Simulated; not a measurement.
# Cd4O4Pd2Te4, r2SCAN: a self-consistent calculation at fixed positions

Program: an electronic-structure code (development build), plane waves with its own PAW datasets. The cell is a stack of two films. It was generated, and needn't be a real material.

## Input

Lengths are in Å, energies in eV and positions fractional. Keys for the starting density, mixing and convergence are left out.

```yaml
crystal:
  lattice:
    - [3.751858, -0.033947, 0.022117]
    - [-0.048395, 5.457047, -0.009426]
    - [0.080487, -0.024061, 13.77077]
  atoms:
    - { symbol: Cd, position: [0.501653, 0.274921, 0.073077] }
    - { symbol: Cd, position: [0.984535, 0.279768, 0.3065] }
    - { symbol: Cd, position: [0.021009, 0.790284, 0.148029] }
    - { symbol: Cd, position: [0.483231, 0.797314, 0.373101] }
    - { symbol: O, position: [0.507236, 0.670941, 0.079934] }
    - { symbol: O, position: [0.006918, 0.670938, 0.293613] }
    - { symbol: O, position: [0.988466, 0.155013, 0.159118] }
    - { symbol: O, position: [0.478641, 0.179012, 0.37691] }
    - { symbol: Pd, position: [0.881362, 0.857391, 0.521637] }
    - { symbol: Pd, position: [0.437295, 0.884334, 0.761856] }
    - { symbol: Te, position: [0.388748, 0.157486, 0.595537] }
    - { symbol: Te, position: [0.932722, 0.128081, 0.853582] }
    - { symbol: Te, position: [0.923799, 0.598926, 0.687582] }
    - { symbol: Te, position: [0.424151, 0.61968, 0.933556] }
kpoints:
  mp_grid: { grid: [5, 4, 2], shift: [0.5, 0.5, 0.5] }
magnetization:
  spin_polarized: false
scf:
  occupations: { method: cold, width: 0.0292 }
  lower_state_search: "off"
hamiltonian:
  pseudopotentials: { kind: paw }
  xc: r2scan
basis:
  ecutwfc: 500
```

## Result

- Free energy: -77294.2024 eV per cell, -5521.0145 eV per atom (its zero depends on the PAW datasets)
- Energy extrapolated to zero smearing: -77294.2020 eV per cell
- Valence electrons: 204
- k-points at the start of the run: 20
- Spin: not polarised

Electrons near each atom are the smooth valence density's integral over a sphere (radii in Å: Cd 1.40, O 0.95, Pd 1.40, Te 1.40). The spheres may overlap, only waves up to 11 Å⁻¹ are summed, and the values aren't ionic charges.

| Atom | Electrons |
|---|---|
| Cd 1 | 18.70 |
| Cd 2 | 18.87 |
| Cd 3 | 19.00 |
| Cd 4 | 18.82 |
| O 5 | 5.71 |
| O 6 | 5.65 |
| O 7 | 5.67 |
| O 8 | 5.60 |
| Pd 9 | 17.29 |
| Pd 10 | 17.52 |
| Te 11 | 14.02 |
| Te 12 | 14.07 |
| Te 13 | 14.08 |
| Te 14 | 14.12 |

Long-wave Fourier components of the smooth valence density, as its integral over the cell times exp(-iG·r), in electrons:

| h k l | d, Å | Re | Im |
|---|---|---|---|
| 0 0 1 | 13.770 | -0.03 | -12.7 |
| 0 0 2 | 6.885 | -12.1 | -4.08 |
| 0 1 0 | 5.456 | 21.2 | 17.9 |
| 0 1 -1 | 5.078 | -10.1 | -16.4 |
| 0 1 1 | 5.067 | -24.8 | -2.47 |
| 0 0 3 | 4.590 | 6.62 | -16.4 |
| 0 1 -2 | 4.283 | -0.69 | -4.35 |
| 0 1 2 | 4.269 | -2.58 | 1.00 |
| 1 0 0 | 3.751 | -0.79 | -0.77 |
| 1 0 1 | 3.630 | -8.69 | -21.3 |
| 1 0 -1 | 3.609 | -8.83 | 7.75 |
| 0 1 -3 | 3.518 | -47.8 | -6.01 |
| 0 1 3 | 3.507 | -15.7 | -18.9 |
| 0 0 4 | 3.442 | -30.8 | -27.9 |

This state isn't known to be the ground state.
